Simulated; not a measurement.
# Na2N2O6, PBE: a self-consistent calculation at fixed positions

Program: an electronic-structure code (development build), plane waves with its own PAW datasets. The cell is disordered. It was generated, and needn't be a real material.

## Input

Lengths are in Å, energies in eV and positions fractional. Keys for the starting density, mixing and convergence are left out.

```yaml
crystal:
  lattice:
    - [4.735311, 0.519384, 0.977213]
    - [-1.077516, 5.835501, 0.020931]
    - [1.316171, -0.264869, 5.058482]
  atoms:
    - { symbol: Na, position: [0.236188, 0.090217, 0.72363] }
    - { symbol: Na, position: [0.363172, 0.615367, 0.988155] }
    - { symbol: "N", position: [0.090009, 0.997409, 0.267519] }
    - { symbol: "N", position: [0.757242, 0.89469, 0.621599] }
    - { symbol: O, position: [0.764836, 0.58591, 0.31992] }
    - { symbol: O, position: [0.784858, 0.165634, 0.227779] }
    - { symbol: O, position: [0.823225, 0.227585, 0.575425] }
    - { symbol: O, position: [0.52668, 0.068673, 0.046428] }
    - { symbol: O, position: [0.947178, 0.60248, 0.595819] }
    - { symbol: O, position: [0.46127, 0.358106, 0.308334] }
kpoints:
  mp_grid: { grid: [4, 3, 4], shift: [0.5, 0.5, 0.5] }
magnetization:
  spin_polarized: false
scf:
  occupations: { method: methfessel_paxton, width: 0.048 }
  lower_state_search: "off"
hamiltonian:
  pseudopotentials: { kind: paw }
  xc: pbe
basis:
  ecutwfc: 420
```

## Result

- Free energy: -7118.1701 eV per cell, -711.8170 eV per atom (its zero depends on the PAW datasets)
- Energy extrapolated to zero smearing: -7118.1696 eV per cell
- Valence electrons: 64
- k-points at the start of the run: 24
- Spin: not polarised

Electrons near each atom are the smooth valence density's integral over a sphere (radii in Å: Na 1.40, N 1.02, O 0.95). The spheres may overlap, only waves up to 11 Å⁻¹ are summed, and the values aren't ionic charges.

| Atom | Electrons |
|---|---|
| Na 1 | 8.19 |
| Na 2 | 8.15 |
| N 3 | 4.22 |
| N 4 | 4.20 |
| O 5 | 5.18 |
| O 6 | 5.24 |
| O 7 | 5.24 |
| O 8 | 5.26 |
| O 9 | 5.21 |
| O 10 | 5.23 |

Long-wave Fourier components of the smooth valence density, as its integral over the cell times exp(-iG·r), in electrons:

| h k l | d, Å | Re | Im |
|---|---|---|---|
| 0 1 0 | 5.905 | 4.58 | -6.84 |
| 0 0 1 | 4.705 | -4.48 | -4.14 |
| 1 0 0 | 4.379 | -2.05 | 4.76 |
| 1 0 1 | 4.242 | -6.13 | -7.16 |
| 0 1 -1 | 3.808 | 4.61 | -1.64 |
| 1 -1 1 | 3.612 | -5.78 | 8.05 |
| 1 -1 0 | 3.578 | 0.77 | -4.18 |
| 0 1 1 | 3.563 | -2.16 | 8.23 |
| 1 1 0 | 3.461 | 4.23 | 0.22 |
| 1 1 1 | 3.300 | 10.5 | -6.97 |
| 0 2 0 | 2.953 | 6.41 | -21.1 |
| 1 0 -1 | 2.682 | -18.7 | -14.1 |
| 1 0 2 | 2.588 | -1.30 | -5.34 |
| 0 2 -1 | 2.581 | 0.31 | -5.86 |

This state isn't known to be the ground state.
